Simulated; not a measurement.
# Cd2V4O8, PBE: a self-consistent calculation at fixed positions

Program: an electronic-structure code (development build), plane waves with its own PAW datasets. The cell is strained, with displaced atoms. It was generated, and needn't be a real material.

## Input

Lengths are in Å, energies in eV and positions fractional. Keys for the starting density, mixing and convergence are left out.

```yaml
crystal:
  lattice:
    - [0.093428, 4.25302, 4.220405]
    - [4.061542, 0.019328, 4.294505]
    - [4.061021, 4.326599, 0.019849]
  atoms:
    - { symbol: Cd, position: [0.988079, 0.998941, 0.001882] }
    - { symbol: Cd, position: [0.269785, 0.220401, 0.275012] }
    - { symbol: V, position: [0.627223, 0.650027, 0.597032] }
    - { symbol: V, position: [0.129031, 0.621855, 0.626014] }
    - { symbol: V, position: [0.635039, 0.604982, 0.128819] }
    - { symbol: V, position: [0.645983, 0.141801, 0.587131] }
    - { symbol: O, position: [0.409716, 0.40907, 0.381139] }
    - { symbol: O, position: [0.437531, 0.826053, 0.87216] }
    - { symbol: O, position: [0.389006, 0.384443, 0.831805] }
    - { symbol: O, position: [0.853684, 0.420836, 0.861725] }
    - { symbol: O, position: [0.79199, 0.396653, 0.402319] }
    - { symbol: O, position: [0.880516, 0.84017, 0.865765] }
    - { symbol: O, position: [0.403263, 0.834296, 0.383485] }
    - { symbol: O, position: [0.880121, 0.870298, 0.405986] }
kpoints:
  mp_grid: { grid: [4, 4, 4], shift: [0.5, 0.0, 0.0] }
magnetization:
  spin_polarized: false
scf:
  occupations: { method: fermi_dirac, width: 0.0652 }
  lower_state_search: "off"
hamiltonian:
  pseudopotentials: { kind: paw }
  xc: pbe
basis:
  ecutwfc: 420
```

## Result

- Free energy: -32699.2844 eV per cell, -2335.6632 eV per atom (its zero depends on the PAW datasets)
- Energy extrapolated to zero smearing: -32699.1824 eV per cell
- Valence electrons: 140
- k-points at the start of the run: 32
- Spin: not polarised

Electrons near each atom are the smooth valence density's integral over a sphere (radii in Å: Cd 1.40, V 1.40, O 0.95). The spheres may overlap, only waves up to 11 Å⁻¹ are summed, and the values aren't ionic charges.

| Atom | Electrons |
|---|---|
| Cd 1 | 19.34 |
| Cd 2 | 19.19 |
| V 3 | 13.43 |
| V 4 | 13.45 |
| V 5 | 13.93 |
| V 6 | 13.71 |
| O 7 | 5.91 |
| O 8 | 5.79 |
| O 9 | 5.74 |
| O 10 | 5.81 |
| O 11 | 5.94 |
| O 12 | 5.82 |
| O 13 | 5.90 |
| O 14 | 5.86 |

Long-wave Fourier components of the smooth valence density, as its integral over the cell times exp(-iG·r), in electrons:

| h k l | d, Å | Re | Im |
|---|---|---|---|
| 1 1 1 | 4.875 | -2.06 | -2.32 |
| 0 1 0 | 4.841 | -1.51 | 3.43 |
| 0 0 1 | 4.840 | -7.04 | -1.86 |
| 1 0 0 | 4.728 | -4.42 | 6.19 |
| 1 0 1 | 4.279 | 5.44 | 6.07 |
| 1 1 0 | 4.246 | 4.47 | 0.10 |
| 0 1 1 | 4.013 | -1.96 | -1.18 |
| 0 1 -1 | 3.034 | 26.9 | 5.99 |
| 2 1 1 | 2.995 | 28.8 | -2.23 |
| 1 1 2 | 2.961 | 27.5 | -1.61 |
| 1 2 1 | 2.951 | 28.2 | 7.85 |
| 1 -1 0 | 2.895 | 27.9 | -4.21 |
| 1 0 -1 | 2.884 | 27.0 | -4.19 |
| 1 0 2 | 2.583 | 21.9 | 23.0 |

This state isn't known to be the ground state.
